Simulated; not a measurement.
# K3RbF12Rh2Na2, r2SCAN: a self-consistent calculation at fixed positions

Program: an electronic-structure code (development build), plane waves with its own PAW datasets. The cell is a crystal's, with a point defect. It was generated, and needn't be a real material.

## Input

Lengths are in Å, energies in eV and positions fractional. Keys for the starting density, mixing and convergence are left out.

```yaml
crystal:
  lattice:
    - [-4.321554, 8.621694, 4.304473]
    - [4.307188, -0.014536, 4.31918]
    - [4.309352, 4.313096, -0.0167]
  atoms:
    - { symbol: K, position: [0.130399, 0.364192, 0.240195] }
    - { symbol: K, position: [0.63403, 0.874492, 0.254534] }
    - { symbol: K, position: [0.370847, 0.125757, 0.758871] }
    - { symbol: Rb, position: [0.875676, 0.61958, 0.754155] }
    - { symbol: F, position: [0.373421, 0.593172, 0.258155] }
    - { symbol: F, position: [0.871614, 0.094655, 0.248604] }
    - { symbol: F, position: [0.121925, 0.886019, 0.228039] }
    - { symbol: F, position: [0.620119, 0.376813, 0.239417] }
    - { symbol: F, position: [0.112539, 0.883951, 0.755966] }
    - { symbol: F, position: [0.61709, 0.369113, 0.771123] }
    - { symbol: F, position: [0.371061, 0.613105, 0.773575] }
    - { symbol: F, position: [0.877041, 0.127961, 0.769406] }
    - { symbol: F, position: [0.115754, 0.356525, 0.773909] }
    - { symbol: F, position: [0.629808, 0.867079, 0.755622] }
    - { symbol: F, position: [0.391623, 0.139511, 0.233245] }
    - { symbol: F, position: [0.875749, 0.646033, 0.241721] }
    - { symbol: Rh, position: [0.999586, 0.987838, 0.012495], spin: 1.0 }
    - { symbol: Rh, position: [0.505168, 0.499257, 0.010141], spin: 1.0 }
    - { symbol: Na, position: [0.245964, 0.757599, 0.511307] }
    - { symbol: Na, position: [0.746952, 0.249336, 0.50334] }
kpoints:
  mp_grid: { grid: [2, 4, 4], shift: [0.5, 0.5, 0.0] }
magnetization:
  spin_polarized: true
scf:
  occupations: { method: gaussian, width: 0.0265 }
hamiltonian:
  pseudopotentials: { kind: paw }
  xc: r2scan
basis:
  ecutwfc: 500
```

## Result

- Free energy: -33447.3523 eV per cell, -1672.3676 eV per atom (its zero depends on the PAW datasets)
- Energy extrapolated to zero smearing: -33447.3523 eV per cell
- Valence electrons: 172
- k-points at the start of the run: 16
- Spin: collinear, with every site's spin moment under 0.01 μB

Electrons near each atom are the smooth valence density's integral over a sphere (radii in Å: K 1.40, Rb 1.40, F 0.96, Rh 1.40, Na 1.40). The spheres may overlap, only waves up to 11 Å⁻¹ are summed, and the values aren't ionic charges.

| Atom | Electrons |
|---|---|
| K 1 | 7.79 |
| K 2 | 7.79 |
| K 3 | 7.79 |
| Rb 4 | 7.46 |
| F 5 | 6.70 |
| F 6 | 6.71 |
| F 7 | 6.72 |
| F 8 | 6.72 |
| F 9 | 6.71 |
| F 10 | 6.70 |
| F 11 | 6.69 |
| F 12 | 6.69 |
| F 13 | 6.69 |
| F 14 | 6.69 |
| F 15 | 6.70 |
| F 16 | 6.71 |
| Rh 17 | 16.23 |
| Rh 18 | 16.10 |
| Na 19 | 8.43 |
| Na 20 | 8.47 |

Long-wave Fourier components of the smooth valence density, as its integral over the cell times exp(-iG·r), in electrons:

| h k l | d, Å | Re | Im |
|---|---|---|---|
| 1 0 0 | 9.962 | 0.46 | 1.35 |
| 0 1 0 | 5.218 | 1.59 | -1.11 |
| 1 0 1 | 5.213 | 1.67 | 0.21 |
| 0 1 1 | 5.195 | -0.07 | -1.19 |
| 0 0 1 | 4.996 | 19.1 | -1.69 |
| 1 -1 0 | 4.992 | 19.3 | -1.82 |
| 2 0 0 | 4.981 | 14.1 | -1.84 |
| 1 1 1 | 4.970 | 18.3 | 0.03 |
| 1 1 0 | 4.324 | 41.0 | 4.97 |
| 2 0 1 | 4.316 | 41.1 | -2.38 |
| 1 -1 -1 | 4.312 | 41.2 | 3.52 |
| 1 0 -1 | 3.969 | -0.66 | -1.18 |
| 2 -1 0 | 3.963 | 0.02 | 0.52 |
| 2 1 1 | 3.951 | 0.18 | 3.21 |

This state isn't known to be the ground state.
